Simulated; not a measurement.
# Sb2Zn2P4, PBE: a self-consistent calculation at fixed positions

Program: an electronic-structure code (development build), plane waves with its own PAW datasets. The cell is a known structure type with other elements put in, at an estimated volume. It was generated, and needn't be a real material.

## Input

Lengths are in Å, energies in eV and positions fractional. Keys for the starting density, mixing and convergence are left out.

```yaml
crystal:
  lattice:
    - [0.0, 5.784363, 0.0]
    - [5.784363, 0.0, 0.0]
    - [2.892181, 2.892181, -5.69961]
  atoms:
    - { symbol: Sb, position: [0.5, 0.5, 0.0] }
    - { symbol: Sb, position: [0.25, 0.75, 0.5] }
    - { symbol: Zn, position: [0.0, 0.0, 0.0] }
    - { symbol: Zn, position: [0.75, 0.25, 0.5] }
    - { symbol: P, position: [0.375, 0.389, 0.75] }
    - { symbol: P, position: [0.611, 0.125, 0.25] }
    - { symbol: P, position: [0.875, 0.861, 0.75] }
    - { symbol: P, position: [0.139, 0.625, 0.25] }
kpoints:
  mp_grid: { grid: [4, 4, 3], shift: [0.5, 0.5, 0.0] }
magnetization:
  spin_polarized: false
scf:
  occupations: { method: gaussian, width: 0.2067 }
  lower_state_search: "off"
hamiltonian:
  pseudopotentials: { kind: paw }
  xc: pbe
basis:
  ecutwfc: 420
```

## Result

- Free energy: -22627.7564 eV per cell, -2828.4695 eV per atom (its zero depends on the PAW datasets)
- Energy extrapolated to zero smearing: -22627.6930 eV per cell
- Valence electrons: 74
- k-points at the start of the run: 16
- Spin: not polarised

Electrons near each atom are the smooth valence density's integral over a sphere (radii in Å: Sb 1.40, Zn 1.40, P 1.39). The spheres may overlap, only waves up to 11 Å⁻¹ are summed, and the values aren't ionic charges.

| Atom | Electrons |
|---|---|
| Sb 1 | 13.32 |
| Sb 2 | 13.32 |
| Zn 3 | 11.14 |
| Zn 4 | 11.14 |
| P 5 | 4.59 |
| P 6 | 4.59 |
| P 7 | 4.59 |
| P 8 | 4.59 |

Long-wave Fourier components of the smooth valence density, as its integral over the cell times exp(-iG·r), in electrons:

| h k l | d, Å | Re | Im |
|---|---|---|---|
| 0 1 0 | 5.158 | -2.10 | 2.11 |
| 0 1 1 | 5.158 | -2.11 | -2.11 |
| 1 0 0 | 5.158 | -2.11 | -2.10 |
| 1 0 1 | 5.158 | -2.11 | 2.11 |
| 1 1 0 | 3.323 | 36.8 | 8.77 |
| 1 1 2 | 3.323 | 36.8 | -8.78 |
| 1 -1 1 | 3.323 | 36.8 | 8.78 |
| 1 -1 -1 | 3.323 | 36.8 | -8.78 |
| 0 1 2 | 3.176 | -0.26 | 0.26 |
| 0 1 -1 | 3.176 | -0.26 | -0.26 |
| 1 0 2 | 3.176 | -0.26 | -0.26 |
| 1 0 -1 | 3.176 | -0.26 | 0.26 |
| 0 2 1 | 2.892 | 27.2 | 0.00 |
| 2 0 1 | 2.892 | 27.2 | 0.00 |

This state isn't known to be the ground state.
